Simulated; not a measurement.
# Cu2Bi2Ba2, LDA: a self-consistent calculation at fixed positions

Program: an electronic-structure code (development build), plane waves with its own PAW datasets. The cell is strained, with displaced atoms. It was generated, and needn't be a real material.

## Input

Lengths are in Å, energies in eV and positions fractional. Keys for the starting density, mixing and convergence are left out.

```yaml
crystal:
  lattice:
    - [4.64621, 0.005602, 0.011714]
    - [-2.318254, 4.087274, 0.040388]
    - [0.023394, 0.106641, 9.519861]
  atoms:
    - { symbol: Cu, position: [0.280761, 0.631688, 0.750526] }
    - { symbol: Cu, position: [0.673215, 0.344666, 0.260737] }
    - { symbol: Bi, position: [0.353837, 0.685743, 0.240669] }
    - { symbol: Bi, position: [0.680014, 0.351788, 0.764504] }
    - { symbol: Ba, position: [0.976215, 0.972766, 0.011836] }
    - { symbol: Ba, position: [0.989122, 0.994368, 0.501508] }
kpoints:
  mp_grid: { grid: [5, 5, 2], shift: [0.5, 0.0, 0.0] }
magnetization:
  spin_polarized: false
scf:
  occupations: { method: fermi_dirac }
  lower_state_search: "off"
hamiltonian:
  pseudopotentials: { kind: paw }
  xc: lda
basis:
  ecutwfc: 420
```

## Result

- Free energy: -48845.3740 eV per cell, -8140.8957 eV per atom (its zero depends on the PAW datasets)
- Energy extrapolated to zero smearing: -48845.3577 eV per cell
- Valence electrons: 88
- k-points at the start of the run: 26
- Spin: not polarised

Electrons near each atom are the smooth valence density's integral over a sphere (radii in Å: Cu 1.40, Bi 1.40, Ba 1.40). The spheres may overlap, only waves up to 11 Å⁻¹ are summed, and the values aren't ionic charges.

| Atom | Electrons |
|---|---|
| Cu 1 | 18.50 |
| Cu 2 | 18.44 |
| Bi 3 | 13.05 |
| Bi 4 | 13.05 |
| Ba 5 | 7.39 |
| Ba 6 | 7.35 |

Long-wave Fourier components of the smooth valence density, as the integral over the cell of the density times exp(-iG·r), in electrons:

| h k l | d, Å | Re | Im |
|---|---|---|---|
| 0 0 1 | 9.518 | 0.90 | -0.55 |
| 0 0 2 | 4.759 | -44.1 | 2.09 |
| 0 1 0 | 4.089 | -20.0 | 0.83 |
| 1 0 0 | 4.044 | -10.9 | 0.73 |
| 1 -1 0 | 4.036 | -16.8 | -1.28 |
| 0 1 1 | 3.788 | -8.15 | -2.78 |
| 1 0 1 | 3.743 | 12.8 | 5.52 |
| 0 1 -1 | 3.727 | 7.72 | 5.52 |
| 1 -1 -1 | 3.725 | 9.46 | 2.44 |
| 1 -1 1 | 3.707 | -9.95 | -1.55 |
| 1 0 -1 | 3.701 | -13.5 | -6.03 |
| 0 0 3 | 3.173 | -0.90 | -0.85 |
| 0 1 2 | 3.137 | 37.5 | -1.34 |
| 1 0 2 | 3.105 | 21.5 | -0.10 |

This state isn't known to be the ground state.
